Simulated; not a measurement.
# Os2I4, PBE with spin-orbit coupling: a self-consistent calculation at fixed positions

Program: an electronic-structure code (development build), plane waves with its own PAW datasets. The cell is a known structure type with other elements put in, at an estimated volume. It was generated, and needn't be a real material.

## Input

Lengths are in Å, energies in eV and positions fractional. Keys for the starting density, mixing and convergence are left out.

```yaml
crystal:
  lattice:
    - [4.13888667, 0.0, 0.0]
    - [-4.13888566, 7.16876277, 0.0]
    - [0.0, 0.0, 6.83752742]
  atoms:
    - { symbol: Os, position: [0.0, 0.0, 0.0], spin: 2, spin_axis: [0.0, 0.0, 1.0] }
    - { symbol: Os, position: [0.0, 0.5, 0.0], spin: 2, spin_axis: [0.0, 0.0, 1.0] }
    - { symbol: I, position: [0.3333, 0.33335, 0.75763] }
    - { symbol: I, position: [0.3333, 0.83335, 0.75763] }
    - { symbol: I, position: [0.6667, 0.16665, 0.24237] }
    - { symbol: I, position: [0.6667, 0.66665, 0.24237] }
kpoints:
  mp_grid: { grid: [5, 3, 3], shift: [0.0, 0.5, 0.5] }
magnetization:
  noncollinear: true
  spin_orbit: true
scf:
  occupations: { method: fermi_dirac }
hamiltonian:
  pseudopotentials: { kind: paw_fr }
  xc: pbe
basis:
  ecutwfc: 420
```

## Result

- Free energy: -52887.2910 eV per cell, -8814.5485 eV per atom (its zero depends on the PAW datasets)
- Energy extrapolated to zero smearing: -52887.2619 eV per cell
- Valence electrons: 100
- k-points at the start of the run: 23
- Spin: spinor wavefunctions, with every site's spin moment under 0.01 μB

Electrons near each atom are the smooth valence density's integral over a sphere (radii in Å: Os 1.40, I 1.40). The spheres may overlap, only waves up to 11 Å⁻¹ are summed, and the values aren't ionic charges.

| Atom | Electrons |
|---|---|
| Os 1 | 14.43 |
| Os 2 | 14.43 |
| I 3 | 15.02 |
| I 4 | 15.02 |
| I 5 | 15.02 |
| I 6 | 15.02 |

Long-wave Fourier components of the smooth valence density, as the integral over the cell of the density times exp(-iG·r), in electrons:

| h k l | d, Å | Re | Im |
|---|---|---|---|
| 0 0 1 | 6.838 | 31.4 | 0.00 |
| 0 2 0 | 3.584 | -1.82 | 0.00 |
| 1 0 0 | 3.584 | -1.82 | 0.00 |
| 1 -2 0 | 3.584 | -1.84 | 0.00 |
| 0 0 2 | 3.419 | -23.9 | 0.00 |
| 0 2 1 | 3.175 | -18.4 | 0.00 |
| 0 2 -1 | 3.175 | 54.6 | 0.00 |
| 1 0 1 | 3.175 | 54.6 | 0.00 |
| 1 0 -1 | 3.175 | -18.4 | 0.00 |
| 1 -2 1 | 3.175 | -18.4 | 0.00 |
| 1 -2 -1 | 3.175 | 54.6 | 0.00 |
| 0 2 2 | 2.474 | 28.3 | 0.00 |
| 0 2 -2 | 2.474 | 33.6 | 0.00 |
| 1 0 2 | 2.474 | 33.5 | 0.00 |

This state isn't known to be the ground state.
